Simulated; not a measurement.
# OBr2, PBE: a self-consistent calculation at fixed positions

Program: an electronic-structure code (development build), plane waves with its own PAW datasets. The system is an isolated atom, molecule or cluster in a periodic box.

## Input

Lengths are in Å, energies in eV and positions fractional. Keys for the starting density, mixing and convergence are left out.

```yaml
crystal:
  lattice:
    - [12.325572, 0.0, 0.0]
    - [0.0, 12.414236, 0.0]
    - [0.0, 0.0, 12.457313]
  atoms:
    - { symbol: O, position: [0.558419612, 0.485169117, 0.42876064] }
    - { symbol: Br, position: [0.566656603, 0.43024843, 0.57123936] }
    - { symbol: Br, position: [0.433343397, 0.56975157, 0.436339139] }
kpoints:
  mp_grid: { grid: [1, 1, 1], shift: [0.0, 0.0, 0.0] }
magnetization:
  spin_polarized: false
scf:
  occupations: { method: fixed }
  lower_state_search: "off"
hamiltonian:
  pseudopotentials: { kind: paw }
  xc: pbe
basis:
  ecutwfc: 420
```

## Result

- Free energy: -6130.1452 eV per cell, -2043.3817 eV per atom (its zero depends on the PAW datasets)
- Valence electrons: 20
- k-points at the start of the run: 1
- Spin: not polarised

Electrons near each atom are the smooth valence density's integral over a sphere (radii in Å: O 0.95, Br 1.40). The spheres may overlap, only waves up to 11 Å⁻¹ are summed, and the values aren't ionic charges.

| Atom | Electrons |
|---|---|
| O 1 | 5.50 |
| Br 2 | 6.07 |
| Br 3 | 6.13 |

Long-wave Fourier components of the smooth valence density, as its integral over the cell times exp(-iG·r), in electrons:

| h k l | d, Å | Re | Im |
|---|---|---|---|
| 0 0 1 | 12.457 | -17.4 | -2.31 |
| 0 1 0 | 12.414 | -17.8 | -0.56 |
| 1 0 0 | 12.326 | -17.6 | 2.15 |
| 0 1 1 | 8.793 | 17.4 | 2.75 |
| 0 1 -1 | 8.793 | 13.6 | -1.79 |
| 1 0 1 | 8.762 | 14.1 | 0.26 |
| 1 0 -1 | 8.762 | 16.4 | -4.00 |
| 1 1 0 | 8.747 | 18.0 | -1.60 |
| 1 -1 0 | 8.747 | 13.4 | -2.55 |
| 1 1 1 | 7.158 | -16.4 | -0.73 |
| 1 1 -1 | 7.158 | -14.9 | 3.53 |
| 1 -1 1 | 7.158 | -9.14 | 0.15 |
| 1 -1 -1 | 7.158 | -14.2 | 4.26 |
| 0 0 2 | 6.229 | 10.9 | 3.93 |

This state isn't known to be the ground state.
